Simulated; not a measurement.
# Ag5S4PCl2, PBE: a self-consistent calculation at fixed positions

Program: an electronic-structure code (development build), plane waves with its own PAW datasets. The cell is a slab in vacuum. It was generated, and needn't be a real material.

## Input

Lengths are in Å, energies in eV and positions fractional. Keys for the starting density, mixing and convergence are left out.

```yaml
crystal:
  lattice:
    - [5.973752, 0.0, 0.0]
    - [0.003882, -7.728989, 0.0]
    - [0.0, 0.0, 20.7679276]
  atoms:
    - { symbol: Ag, position: [0.975089, 0.520632, 0.58044409] }
    - { symbol: Ag, position: [0.937265, 0.76954, 0.42800365] }
    - { symbol: Ag, position: [0.440056, 0.223531, 0.48630785] }
    - { symbol: Ag, position: [0.942862, 0.225657, 0.42549643] }
    - { symbol: Ag, position: [0.453762, 0.790474, 0.48722766] }
    - { symbol: S, position: [0.827667, 0.008756, 0.50724332] }
    - { symbol: S, position: [0.336277, 0.99748, 0.40928494] }
    - { symbol: P, position: [0.024534, 0.018551, 0.58725445] }
    - { symbol: S, position: [0.222588, 0.244883, 0.59071506] }
    - { symbol: S, position: [0.236644, 0.790591, 0.58570997] }
    - { symbol: Cl, position: [0.187745, 0.502223, 0.41969802] }
    - { symbol: Cl, position: [0.687378, 0.508347, 0.50149099] }
kpoints:
  mp_grid: { grid: [3, 3, 1], shift: [0.5, 0.5, 0.0] }
magnetization:
  spin_polarized: false
scf:
  occupations: { method: cold, width: 0.0252 }
  lower_state_search: "off"
hamiltonian:
  pseudopotentials: { kind: paw }
  xc: pbe
efield:
  axis: 3
  dipole_correction: true
  amplitude: -0.041
basis:
  ecutwfc: 420
```

## Result

- Free energy: -44476.0618 eV per cell, -3706.3385 eV per atom (its zero depends on the PAW datasets)
- Energy extrapolated to zero smearing: -44476.0618 eV per cell
- Valence electrons: 138
- k-points at the start of the run: 5
- Spin: not polarised

Electrons near each atom are the smooth valence density's integral over a sphere (radii in Å: Ag 1.40, S 1.32, P 1.39, Cl 1.28). The spheres may overlap, only waves up to 11 Å⁻¹ are summed, and the values aren't ionic charges.

| Atom | Electrons |
|---|---|
| Ag 1 | 17.98 |
| Ag 2 | 17.87 |
| Ag 3 | 17.99 |
| Ag 4 | 17.88 |
| Ag 5 | 18.07 |
| S 6 | 5.48 |
| S 7 | 5.17 |
| P 8 | 4.91 |
| S 9 | 5.34 |
| S 10 | 5.33 |
| Cl 11 | 6.19 |
| Cl 12 | 6.24 |

Long-wave Fourier components of the smooth valence density, as its integral over the cell times exp(-iG·r), in electrons:

| h k l | d, Å | Re | Im |
|---|---|---|---|
| 0 0 1 | 20.768 | -126 | -8.15 |
| 0 0 2 | 10.384 | 92.9 | 15.6 |
| 0 1 0 | 7.729 | -1.63 | 1.59 |
| 0 1 1 | 7.244 | 0.09 | -9.40 |
| 0 1 -1 | 7.244 | 1.80 | 6.25 |
| 0 0 3 | 6.923 | -50.9 | -21.6 |
| 0 1 2 | 6.200 | 2.62 | 15.1 |
| 0 1 -2 | 6.200 | -0.45 | -12.2 |
| 1 0 0 | 5.974 | 20.8 | -6.46 |
| 1 0 1 | 5.741 | -11.4 | 4.65 |
| 1 0 -1 | 5.741 | -18.2 | 5.26 |
| 0 0 4 | 5.192 | 12.3 | 24.9 |
| 1 0 2 | 5.178 | -6.77 | -0.57 |
| 1 0 -2 | 5.178 | 4.45 | -2.22 |

This state isn't known to be the ground state.
